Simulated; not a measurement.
# Ti2Te2, PBE +U: a self-consistent calculation at fixed positions

Program: an electronic-structure code (development build), plane waves with its own PAW datasets. The cell is a known structure type with other elements put in, at an estimated volume. It was generated, and needn't be a real material.

## Input

Lengths are in Å, energies in eV and positions fractional. Keys for the starting density, mixing and convergence are left out.

```yaml
crystal:
  lattice:
    - [6.06855, 3.034275, 3.034275]
    - [3.034275, 6.06855, 3.034275]
    - [3.034275, 3.034275, 6.06855]
  atoms:
    - { symbol: Ti, position: [0.0, 0.0, 0.0], spin: 2.0 }
    - { symbol: Ti, position: [0.5, 0.5, 0.5], spin: -2.0 }
    - { symbol: Te, position: [0.25, 0.25, 0.25] }
    - { symbol: Te, position: [0.75, 0.75, 0.75] }
kpoints:
  mp_grid: { grid: [5, 5, 5], shift: [0.5, 0.5, 0.5] }
magnetization:
  spin_polarized: true
scf:
  occupations: { method: fermi_dirac }
hamiltonian:
  pseudopotentials: { kind: paw }
  xc: pbe
  hubbard:
    projectors: all-electron-ortho-atomic
    sites: [{ species: Ti, l: d, u_eff: 3.49 }]
basis:
  ecutwfc: 420
```

## Result

- Free energy: -18957.4015 eV per cell, -4739.3504 eV per atom (its zero depends on the PAW datasets)
- Energy extrapolated to zero smearing: -18957.4015 eV per cell
- Valence electrons: 56
- k-points at the start of the run: 63 (the crystal's symmetry wasn't imposed)
- Spin: collinear
- Total spin moment of the cell: about 0.0 μB

Electrons near each atom are the smooth valence density's integral over a sphere (radii in Å: Ti 1.40, Te 1.40). The spheres may overlap, only waves up to 11 Å⁻¹ are summed, and the values aren't ionic charges. The spin moments are the program's own, from other spheres that don't overlap.

| Atom | Electrons | Spin moment, μB |
|---|---|---|
| Ti 1 | 10.49 | 1.76 |
| Ti 2 | 10.49 | -1.76 |
| Te 3 | 14.25 | 0.00 |
| Te 4 | 14.25 | 0.00 |

Long-wave Fourier components of the smooth valence density, as its integral over the cell times exp(-iG·r), in electrons:

| h k l | d, Å | Re | Im |
|---|---|---|---|
| 2 2 2 | 3.504 | -5.21 | 0.00 |
| 1 1 0 | 3.504 | -5.22 | 0.00 |
| 0 1 1 | 3.504 | -5.12 | 0.00 |
| 1 0 1 | 3.504 | -5.22 | 0.00 |
| 1 2 1 | 3.034 | 33.6 | 0.00 |
| 2 1 1 | 3.034 | 33.6 | 0.00 |
| 1 1 2 | 3.034 | 33.6 | 0.00 |
| 3 3 2 | 2.146 | 23.6 | 0.00 |
| 3 2 3 | 2.146 | 23.6 | 0.00 |
| 1 0 -1 | 2.146 | 24.0 | 0.00 |
| 1 -1 0 | 2.146 | 24.0 | 0.00 |
| 0 1 -1 | 2.146 | 23.6 | 0.00 |
| 2 3 3 | 2.146 | 24.0 | 0.00 |
| 4 3 3 | 1.830 | -1.95 | 0.00 |

This state isn't known to be the ground state.
